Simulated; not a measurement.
# Al4Sr, r2SCAN: a self-consistent calculation at fixed positions

Program: an electronic-structure code (development build), plane waves with its own PAW datasets. The cell is strained, with displaced atoms. It was generated, and needn't be a real material.

## Input

Lengths are in Å, energies in eV and positions fractional. Keys for the starting density, mixing and convergence are left out.

```yaml
crystal:
  lattice:
    - [-0.009674, 4.649175, -0.020418]
    - [4.589317, -0.009674, 0.033941]
    - [2.247457, 2.345237, -5.642601]
  atoms:
    - { symbol: Al, position: [0.772762, 0.232465, 0.488799] }
    - { symbol: Al, position: [0.250188, 0.727987, 0.491329] }
    - { symbol: Al, position: [0.48555, 0.518993, 0.120753] }
    - { symbol: Al, position: [0.62463, 0.619206, 0.790183] }
    - { symbol: Sr, position: [0.059994, 0.011558, 0.9755] }
kpoints:
  mp_grid: { grid: [4, 4, 3], shift: [0.0, 0.5, 0.5] }
magnetization:
  spin_polarized: false
scf:
  occupations: { method: fermi_dirac }
  lower_state_search: "off"
hamiltonian:
  pseudopotentials: { kind: paw }
  xc: r2scan
basis:
  ecutwfc: 500
```

## Result

- Free energy: -5714.1504 eV per cell, -1142.8301 eV per atom (its zero depends on the PAW datasets)
- Energy extrapolated to zero smearing: -5714.1194 eV per cell
- Valence electrons: 22
- k-points at the start of the run: 24
- Spin: not polarised

Electrons near each atom are the smooth valence density's integral over a sphere (radii in Å: Al 1.40, Sr 1.40). The spheres may overlap, only waves up to 11 Å⁻¹ are summed, and the values aren't ionic charges.

| Atom | Electrons |
|---|---|
| Al 1 | 1.78 |
| Al 2 | 1.81 |
| Al 3 | 2.35 |
| Al 4 | 2.42 |
| Sr 5 | 8.05 |

Long-wave Fourier components of the smooth valence density, as the integral over the cell of the density times exp(-iG·r), in electrons:

| h k l | d, Å | Re | Im |
|---|---|---|---|
| 0 0 1 | 5.649 | 5.71 | 1.49 |
| 1 0 1 | 4.313 | 3.80 | -1.28 |
| 1 0 0 | 4.286 | 3.79 | -1.54 |
| 0 1 0 | 4.274 | 3.96 | 0.67 |
| 0 1 1 | 4.230 | 4.33 | 0.85 |
| 1 -1 0 | 3.273 | 4.88 | -1.10 |
| 1 1 1 | 3.259 | 4.64 | -2.32 |
| 1 0 2 | 2.939 | 4.50 | -0.34 |
| 0 1 -1 | 2.933 | 4.18 | -0.83 |
| 1 0 -1 | 2.914 | 3.65 | -2.13 |
| 0 1 2 | 2.890 | 4.34 | 0.97 |
| 1 -1 1 | 2.853 | 5.43 | -0.50 |
| 1 1 0 | 2.828 | 4.87 | -2.24 |
| 0 0 2 | 2.824 | 4.48 | 1.26 |

This state isn't known to be the ground state.
